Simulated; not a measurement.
# CuN3, PBEsol: a self-consistent calculation at fixed positions

Program: an electronic-structure code (development build), plane waves with its own PAW datasets. The cell is a known structure type with other elements put in, then strained and with its atoms displaced. It was generated, and needn't be a real material.

## Input

Lengths are in Å, energies in eV and positions fractional. Keys for the starting density, mixing and convergence are left out.

```yaml
crystal:
  lattice:
    - [3.245734, 0.029966, 0.000171]
    - [0.029966, 3.146563, 0.017943]
    - [0.000171, 0.017943, 3.094566]
  atoms:
    - { symbol: Cu, position: [0.982739, 0.036135, 0.00895] }
    - { symbol: "N", position: [0.019285, 0.500242, 0.533265] }
    - { symbol: "N", position: [0.489235, 0.997571, 0.517343] }
    - { symbol: "N", position: [0.547927, 0.458246, 0.068624] }
kpoints:
  mp_grid: { grid: [6, 6, 6], shift: [0.5, 0.0, 0.0] }
magnetization:
  spin_polarized: false
scf:
  occupations: { method: fermi_dirac }
  lower_state_search: "off"
hamiltonian:
  pseudopotentials: { kind: paw }
  xc: pbesol
basis:
  ecutwfc: 420
```

## Result

- Free energy: -7713.3046 eV per cell, -1928.3261 eV per atom (its zero depends on the PAW datasets)
- Energy extrapolated to zero smearing: -7713.2647 eV per cell
- Valence electrons: 34
- k-points at the start of the run: 108
- Spin: not polarised

Electrons near each atom are the smooth valence density's integral over a sphere (radii in Å: Cu 1.40, N 1.02). The spheres may overlap, only waves up to 11 Å⁻¹ are summed, and the values aren't ionic charges.

| Atom | Electrons |
|---|---|
| Cu 1 | 19.16 |
| N 2 | 4.46 |
| N 3 | 4.44 |
| N 4 | 4.45 |

Long-wave Fourier components of the smooth valence density, as its integral over the cell times exp(-iG·r), in electrons:

| h k l | d, Å | Re | Im |
|---|---|---|---|
| 1 0 0 | 3.245 | 11.6 | 1.99 |
| 0 1 0 | 3.146 | 11.1 | -4.13 |
| 0 0 1 | 3.094 | 11.1 | -1.12 |
| 1 1 0 | 2.280 | 10.0 | -1.49 |
| 1 0 -1 | 2.240 | 9.80 | 1.94 |
| 1 0 1 | 2.240 | 10.7 | 2.87 |
| 1 -1 0 | 2.238 | 8.94 | 3.05 |
| 0 1 1 | 2.219 | 9.45 | -3.33 |
| 0 1 -1 | 2.193 | 10.2 | -3.36 |
| 1 1 1 | 1.843 | 15.1 | -3.17 |
| 1 1 -1 | 1.829 | 15.3 | 0.41 |
| 1 -1 -1 | 1.821 | 14.5 | 4.21 |
| 1 -1 1 | 1.806 | 14.0 | 0.98 |
| 2 0 0 | 1.623 | 12.6 | 1.20 |

This state isn't known to be the ground state.
